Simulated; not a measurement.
# La2Si4Al2, r2SCAN with spin-orbit coupling: a self-consistent calculation at fixed positions

Program: an electronic-structure code (development build), plane waves with its own PAW datasets. The cell is strained, with displaced atoms. It was generated, and needn't be a real material.

## Input

Lengths are in Å, energies in eV and positions fractional. Keys for the starting density, mixing and convergence are left out.

```yaml
crystal:
  lattice:
    - [1.987125, 3.589047, -0.012731]
    - [-2.052613, 3.626856, -0.004089]
    - [-0.023555, -0.026469, 10.91322]
  atoms:
    - { symbol: La, position: [0.051621, 0.016423, 0.192695] }
    - { symbol: La, position: [0.968905, 0.048358, 0.790566] }
    - { symbol: Si, position: [0.341024, 0.318741, 0.006173] }
    - { symbol: Si, position: [0.661888, 0.695557, 0.005874] }
    - { symbol: Si, position: [0.285071, 0.307995, 0.360919] }
    - { symbol: Si, position: [0.639048, 0.714423, 0.653875] }
    - { symbol: Al, position: [0.371202, 0.289323, 0.572927] }
    - { symbol: Al, position: [0.633152, 0.684934, 0.381009] }
kpoints:
  mp_grid: { grid: [5, 5, 2], shift: [0.5, 0.0, 0.5] }
magnetization:
  noncollinear: true
  spin_orbit: true
scf:
  occupations: { method: fermi_dirac }
hamiltonian:
  pseudopotentials: { kind: paw_fr }
  xc: r2scan
basis:
  ecutwfc: 500
```

## Result

- Free energy: -16138.7665 eV per cell, -2017.3458 eV per atom (its zero depends on the PAW datasets)
- Energy extrapolated to zero smearing: -16138.7181 eV per cell
- Valence electrons: 44
- k-points at the start of the run: 25
- Spin: spinor wavefunctions, with every site's spin moment under 0.01 μB

Electrons near each atom are the smooth valence density's integral over a sphere (radii in Å: La 1.40, Si 1.40, Al 1.40). The spheres may overlap, only waves up to 11 Å⁻¹ are summed, and the values aren't ionic charges.

| Atom | Electrons |
|---|---|
| La 1 | 8.43 |
| La 2 | 8.36 |
| Si 3 | 3.61 |
| Si 4 | 3.60 |
| Si 5 | 3.91 |
| Si 6 | 3.68 |
| Al 7 | 2.36 |
| Al 8 | 2.43 |

Long-wave Fourier components of the smooth valence density, as the integral over the cell of the density times exp(-iG·r), in electrons:

| h k l | d, Å | Re | Im |
|---|---|---|---|
| 0 0 1 | 10.913 | 4.61 | -0.39 |
| 0 0 2 | 5.457 | -7.48 | -1.28 |
| 0 0 3 | 3.638 | -1.41 | -1.99 |
| 1 1 0 | 3.607 | 4.60 | -3.22 |
| 0 1 0 | 3.553 | 7.39 | -2.04 |
| 1 0 0 | 3.497 | 5.42 | -1.02 |
| 1 1 -1 | 3.430 | 3.63 | -1.57 |
| 1 1 1 | 3.420 | 2.50 | 0.18 |
| 0 1 1 | 3.380 | 2.04 | 0.00 |
| 0 1 -1 | 3.377 | 3.24 | -0.50 |
| 1 0 -1 | 3.336 | 6.61 | 0.21 |
| 1 0 1 | 3.324 | -1.03 | 0.04 |
| 1 1 -2 | 3.016 | -5.73 | 2.90 |
| 1 1 2 | 3.003 | -8.77 | 1.56 |

This state isn't known to be the ground state.
